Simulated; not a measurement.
# Ta2V4, a composed functional: a self-consistent calculation at fixed positions

Program: an electronic-structure code (development build), plane waves with its own PAW datasets. The cell matches entry 1527465 of the Crystallography Open Database, at 1.039 times its volume per atom.

## Input

Lengths are in Å, energies in eV and positions fractional. Keys for the starting density, mixing and convergence are left out.

```yaml
crystal:
  lattice:
    - [0.0, 3.625433, 3.625433]
    - [3.625433, 0.0, 3.625433]
    - [3.625433, 3.625433, 0.0]
  atoms:
    - { symbol: Ta, position: [0.0, 0.0, 0.0] }
    - { symbol: Ta, position: [0.25, 0.25, 0.25] }
    - { symbol: V, position: [0.625, 0.625, 0.625] }
    - { symbol: V, position: [0.125, 0.625, 0.625] }
    - { symbol: V, position: [0.625, 0.625, 0.125] }
    - { symbol: V, position: [0.625, 0.125, 0.625] }
kpoints:
  mp_grid: { grid: [4, 4, 4], shift: [0.0, 0.0, 0.0] }
magnetization:
  spin_polarized: false
scf:
  occupations: { method: fermi_dirac }
  lower_state_search: "off"
hamiltonian:
  pseudopotentials: { kind: paw }
  xc: { exchange: r2scan, correlation: pbesol }
basis:
  ecutwfc: 500
```

## Result

- Free energy: -31595.8139 eV per cell, -5265.9690 eV per atom (its zero depends on the PAW datasets)
- Energy extrapolated to zero smearing: -31595.6856 eV per cell
- Valence electrons: 78
- k-points at the start of the run: 8
- Spin: not polarised

Electrons near each atom are the smooth valence density's integral over a sphere (radii in Å: Ta 1.40, V 1.40). The spheres may overlap, only waves up to 11 Å⁻¹ are summed, and the values aren't ionic charges.

| Atom | Electrons |
|---|---|
| Ta 1 | 11.00 |
| Ta 2 | 11.00 |
| V 3 | 12.46 |
| V 4 | 12.46 |
| V 5 | 12.46 |
| V 6 | 12.46 |

Long-wave Fourier components of the smooth valence density, as its integral over the cell times exp(-iG·r), in electrons:

| h k l | d, Å | Re | Im |
|---|---|---|---|
| 0 0 1 | 4.186 | -5.42 | 5.42 |
| 0 1 0 | 4.186 | -5.42 | 5.42 |
| 1 0 0 | 4.186 | -5.42 | 5.42 |
| 1 1 1 | 4.186 | -5.42 | -5.42 |
| 0 1 -1 | 2.564 | 10.5 | 0.00 |
| 1 0 -1 | 2.564 | 10.5 | 0.00 |
| 1 1 2 | 2.564 | 10.5 | 0.00 |
| 1 2 1 | 2.564 | 10.5 | 0.00 |
| 1 -1 0 | 2.564 | 10.5 | 0.00 |
| 2 1 1 | 2.564 | 10.5 | 0.00 |
| 0 1 2 | 2.186 | 12.8 | 12.8 |
| 0 2 1 | 2.186 | 12.8 | 12.8 |
| 1 0 2 | 2.186 | 12.8 | 12.8 |
| 1 1 -1 | 2.186 | 12.8 | -12.8 |

This state isn't known to be the ground state.
